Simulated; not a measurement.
# AlNa3C6, a composed functional: a self-consistent calculation at fixed positions

Program: an electronic-structure code (development build), plane waves with its own PAW datasets. The cell is a known structure type with other elements put in, at an estimated volume. It was generated, and needn't be a real material.

## Input

Lengths are in Å, energies in eV and positions fractional. Keys for the starting density, mixing and convergence are left out.

```yaml
crystal:
  lattice:
    - [0.0, 5.312268, 0.0]
    - [2.658636, -2.656134, 3.756445]
    - [2.658636, 2.656134, -3.756445]
  atoms:
    - { symbol: Al, position: [0.0, 0.0, 0.0] }
    - { symbol: Na, position: [0.5, 0.5, 0.5] }
    - { symbol: Na, position: [0.7515, 0.2515, 0.7485] }
    - { symbol: Na, position: [0.2485, 0.7485, 0.2515] }
    - { symbol: C, position: [0.2192, 0.2192, 0.7808] }
    - { symbol: C, position: [0.7808, 0.7808, 0.2192] }
    - { symbol: C, position: [0.2166, 0.2335, 0.2335] }
    - { symbol: C, position: [0.7834, 0.7665, 0.7665] }
    - { symbol: C, position: [0.7834, 0.2335, 0.2335] }
    - { symbol: C, position: [0.2166, 0.7665, 0.7665] }
kpoints:
  mp_grid: { grid: [4, 4, 4], shift: [0.0, 0.0, 0.0] }
magnetization:
  spin_polarized: false
scf:
  occupations: { method: fermi_dirac }
  lower_state_search: "off"
hamiltonian:
  pseudopotentials: { kind: paw }
  xc: { exchange: { slater: 0.61, rpbe: 0.39 }, correlation: pbe }
basis:
  ecutwfc: 420
```

## Result

- Free energy: -6348.9704 eV per cell, -634.8970 eV per atom (its zero depends on the PAW datasets)
- Energy extrapolated to zero smearing: -6348.8891 eV per cell
- Valence electrons: 54
- k-points at the start of the run: 18
- Spin: not polarised

Electrons near each atom are the smooth valence density's integral over a sphere (radii in Å: Al 1.40, Na 1.40, C 1.06). The spheres may overlap, only waves up to 11 Å⁻¹ are summed, and the values aren't ionic charges.

| Atom | Electrons |
|---|---|
| Al 1 | 6.72 |
| Na 2 | 9.66 |
| Na 3 | 8.48 |
| Na 4 | 8.48 |
| C 5 | 3.48 |
| C 6 | 3.48 |
| C 7 | 3.45 |
| C 8 | 3.45 |
| C 9 | 3.45 |
| C 10 | 3.45 |

Long-wave Fourier components of the smooth valence density, as its integral over the cell times exp(-iG·r), in electrons:

| h k l | d, Å | Re | Im |
|---|---|---|---|
| 0 0 1 | 4.340 | -3.91 | 0.00 |
| 0 1 0 | 4.340 | -3.91 | 0.00 |
| 1 0 0 | 4.338 | -2.33 | 0.00 |
| 1 -1 1 | 4.338 | -2.33 | 0.00 |
| 1 0 1 | 3.758 | -0.17 | 0.00 |
| 1 -1 0 | 3.758 | -0.17 | 0.00 |
| 0 1 1 | 2.659 | 15.8 | 0.00 |
| 1 -1 2 | 2.657 | 15.9 | 0.00 |
| 1 0 -1 | 2.657 | 15.9 | 0.00 |
| 1 1 0 | 2.657 | 15.9 | 0.00 |
| 1 -2 1 | 2.657 | 15.9 | 0.00 |
| 2 -1 1 | 2.656 | 16.1 | 0.00 |
| 1 0 2 | 2.267 | -6.16 | 0.00 |
| 1 1 1 | 2.267 | -6.16 | 0.00 |

This state isn't known to be the ground state.
